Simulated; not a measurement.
# Na4Se4Hg6, r2SCAN: a self-consistent calculation at fixed positions

Program: an electronic-structure code (development build), plane waves with its own PAW datasets. The cell is a known structure type with other elements put in, then strained and with its atoms displaced. It was generated, and needn't be a real material.

## Input

Lengths are in Å, energies in eV and positions fractional. Keys for the starting density, mixing and convergence are left out.

```yaml
crystal:
  lattice:
    - [-4.404519, 4.642568, 4.3812]
    - [4.528074, -4.547742, 4.409929]
    - [4.681667, 4.82489, -4.286374]
  atoms:
    - { symbol: Na, position: [0.038333, 0.042634, 0.068524] }
    - { symbol: Na, position: [0.487366, 0.016804, 0.475803] }
    - { symbol: Na, position: [0.458905, 0.498677, 0.023401] }
    - { symbol: Na, position: [0.015817, 0.469478, 0.517374] }
    - { symbol: Se, position: [0.545116, 0.524918, 0.526648] }
    - { symbol: Se, position: [0.492409, 0.014265, 0.960827] }
    - { symbol: Se, position: [0.944708, 0.48045, 0.974931] }
    - { symbol: Se, position: [0.999061, 0.969523, 0.527272] }
    - { symbol: Hg, position: [0.2372, 0.538217, 0.280528] }
    - { symbol: Hg, position: [0.753592, 0.947301, 0.204945] }
    - { symbol: Hg, position: [0.320029, 0.265854, 0.548705] }
    - { symbol: Hg, position: [0.202829, 0.751061, 0.956395] }
    - { symbol: Hg, position: [0.574877, 0.333739, 0.278644] }
    - { symbol: Hg, position: [0.946218, 0.203916, 0.754041] }
kpoints:
  mp_grid: { grid: [3, 3, 3], shift: [0.5, 0.0, 0.5] }
magnetization:
  spin_polarized: false
scf:
  occupations: { method: fermi_dirac }
  lower_state_search: "off"
hamiltonian:
  pseudopotentials: { kind: paw }
  xc: r2scan
basis:
  ecutwfc: 500
```

## Result

- Free energy: -110830.1673 eV per cell, -7916.4405 eV per atom (its zero depends on the PAW datasets)
- Energy extrapolated to zero smearing: -110830.0509 eV per cell
- Valence electrons: 220
- k-points at the start of the run: 14
- Spin: not polarised

Electrons near each atom are the smooth valence density's integral over a sphere (radii in Å: Na 1.40, Se 1.40, Hg 1.40). The spheres may overlap, only waves up to 11 Å⁻¹ are summed, and the values aren't ionic charges.

| Atom | Electrons |
|---|---|
| Na 1 | 8.30 |
| Na 2 | 8.28 |
| Na 3 | 8.28 |
| Na 4 | 8.27 |
| Se 5 | 15.58 |
| Se 6 | 15.03 |
| Se 7 | 15.27 |
| Se 8 | 15.08 |
| Hg 9 | 18.71 |
| Hg 10 | 18.68 |
| Hg 11 | 18.84 |
| Hg 12 | 18.77 |
| Hg 13 | 18.89 |
| Hg 14 | 18.85 |

Long-wave Fourier components of the smooth valence density, as its integral over the cell times exp(-iG·r), in electrons:

| h k l | d, Å | Re | Im |
|---|---|---|---|
| 0 0 1 | 6.794 | -1.89 | -18.7 |
| 1 0 0 | 6.500 | 0.12 | -16.2 |
| 0 1 0 | 6.439 | -6.18 | -24.9 |
| 1 -1 0 | 6.406 | 0.84 | 15.7 |
| 0 1 -1 | 6.374 | -0.56 | 18.2 |
| 1 0 -1 | 6.270 | 4.72 | -24.4 |
| 1 -1 1 | 4.727 | -47.8 | -0.60 |
| 1 -1 -1 | 4.598 | -51.9 | 12.1 |
| 1 1 -1 | 4.394 | -44.8 | -1.26 |
| 1 0 1 | 3.916 | 18.6 | 26.9 |
| 0 1 1 | 3.865 | 18.0 | 33.7 |
| 0 1 -2 | 3.823 | 8.59 | 29.5 |
| 1 0 -2 | 3.765 | -14.7 | -22.6 |
| 1 1 0 | 3.748 | 19.0 | 26.0 |

This state isn't known to be the ground state.
